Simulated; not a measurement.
# Bi8Fe2S14, a composed functional: a self-consistent calculation at fixed positions

Program: an electronic-structure code (development build), plane waves with its own PAW datasets. The cell is strained, with displaced atoms. It was generated, and needn't be a real material.

## Input

Lengths are in Å, energies in eV and positions fractional. Keys for the starting density, mixing and convergence are left out.

```yaml
crystal:
  lattice:
    - [0.163716, 7.625348, -0.134766]
    - [6.388922, -1.774701, 0.215941]
    - [2.631304, 0.255022, -11.837294]
  atoms:
    - { symbol: Bi, position: [0.077122, 0.21101, 0.071629] }
    - { symbol: Bi, position: [0.574268, 0.206901, 0.079457] }
    - { symbol: Bi, position: [0.447425, 0.777556, 0.913582] }
    - { symbol: Bi, position: [0.961001, 0.746175, 0.902774] }
    - { symbol: Bi, position: [0.178874, 0.583703, 0.361822] }
    - { symbol: Bi, position: [0.623766, 0.603449, 0.340226] }
    - { symbol: Bi, position: [0.374437, 0.367852, 0.668637] }
    - { symbol: Bi, position: [0.851109, 0.358775, 0.665422] }
    - { symbol: Fe, position: [0.033277, 0.983143, 0.518441] }
    - { symbol: Fe, position: [0.545916, 0.003504, 0.492243] }
    - { symbol: S, position: [0.48993, 0.947654, 0.320461] }
    - { symbol: S, position: [0.023239, 0.938328, 0.313815] }
    - { symbol: S, position: [0.011564, 0.065106, 0.727759] }
    - { symbol: S, position: [0.541169, 0.026296, 0.697781] }
    - { symbol: S, position: [0.144811, 0.504724, 0.869071] }
    - { symbol: S, position: [0.684868, 0.543301, 0.84439] }
    - { symbol: S, position: [0.377874, 0.497578, 0.156271] }
    - { symbol: S, position: [0.886213, 0.470983, 0.145641] }
    - { symbol: S, position: [0.133759, 0.679512, 0.569657] }
    - { symbol: S, position: [0.658109, 0.71519, 0.533666] }
    - { symbol: S, position: [0.293061, 0.305397, 0.435814] }
    - { symbol: S, position: [0.849307, 0.250544, 0.478556] }
    - { symbol: S, position: [0.296404, 0.053699, 0.011743] }
    - { symbol: S, position: [0.75269, 0.023816, 0.000445] }
kpoints:
  mp_grid: { grid: [3, 3, 2], shift: [0.5, 0.0, 0.0] }
magnetization:
  spin_polarized: false
scf:
  occupations: { method: gaussian, width: 0.0157 }
  lower_state_search: "off"
hamiltonian:
  pseudopotentials: { kind: paw }
  xc: { exchange: { pbe: 0.34, slater: 0.66 }, correlation: lyp }
basis:
  ecutwfc: 420
```

## Result

- Free energy: -117919.2236 eV per cell, -4913.3010 eV per atom (its zero depends on the PAW datasets)
- Energy extrapolated to zero smearing: -117919.2221 eV per cell
- Valence electrons: 236
- k-points at the start of the run: 10
- Spin: not polarised

Electrons near each atom are the smooth valence density's integral over a sphere (radii in Å: Bi 1.40, Fe 1.40, S 1.32). The spheres may overlap, only waves up to 11 Å⁻¹ are summed, and the values aren't ionic charges.

| Atom | Electrons |
|---|---|
| Bi 1 | 12.81 |
| Bi 2 | 12.94 |
| Bi 3 | 12.67 |
| Bi 4 | 12.87 |
| Bi 5 | 12.83 |
| Bi 6 | 12.67 |
| Bi 7 | 12.57 |
| Bi 8 | 12.81 |
| Fe 9 | 15.33 |
| Fe 10 | 15.59 |
| S 11 | 5.24 |
| S 12 | 5.06 |
| S 13 | 5.25 |
| S 14 | 5.19 |
| S 15 | 5.33 |
| S 16 | 5.30 |
| S 17 | 5.13 |
| S 18 | 5.14 |
| S 19 | 5.27 |
| S 20 | 5.26 |
| S 21 | 5.38 |
| S 22 | 5.27 |
| S 23 | 5.57 |
| S 24 | 5.43 |

Long-wave Fourier components of the smooth valence density, as its integral over the cell times exp(-iG·r), in electrons:

| h k l | d, Å | Re | Im |
|---|---|---|---|
| 0 0 1 | 11.901 | -16.7 | 5.68 |
| 1 0 0 | 7.362 | -2.18 | -1.17 |
| 1 0 1 | 6.527 | -4.59 | 7.18 |
| 0 1 0 | 6.314 | 4.05 | -4.65 |
| 0 1 1 | 6.070 | -4.02 | -1.48 |
| 1 0 -1 | 6.024 | 5.53 | -8.27 |
| 0 0 2 | 5.951 | 38.0 | 3.84 |
| 1 -1 0 | 5.555 | -2.50 | 7.34 |
| 1 -1 -1 | 5.234 | -7.71 | -2.78 |
| 0 1 -1 | 5.188 | -6.85 | -4.84 |
| 1 -1 1 | 4.854 | 1.76 | -7.42 |
| 1 0 2 | 4.844 | 7.93 | -4.62 |
| 0 1 2 | 4.805 | -19.0 | -7.81 |
| 1 0 -2 | 4.438 | -2.21 | 2.87 |

This state isn't known to be the ground state.
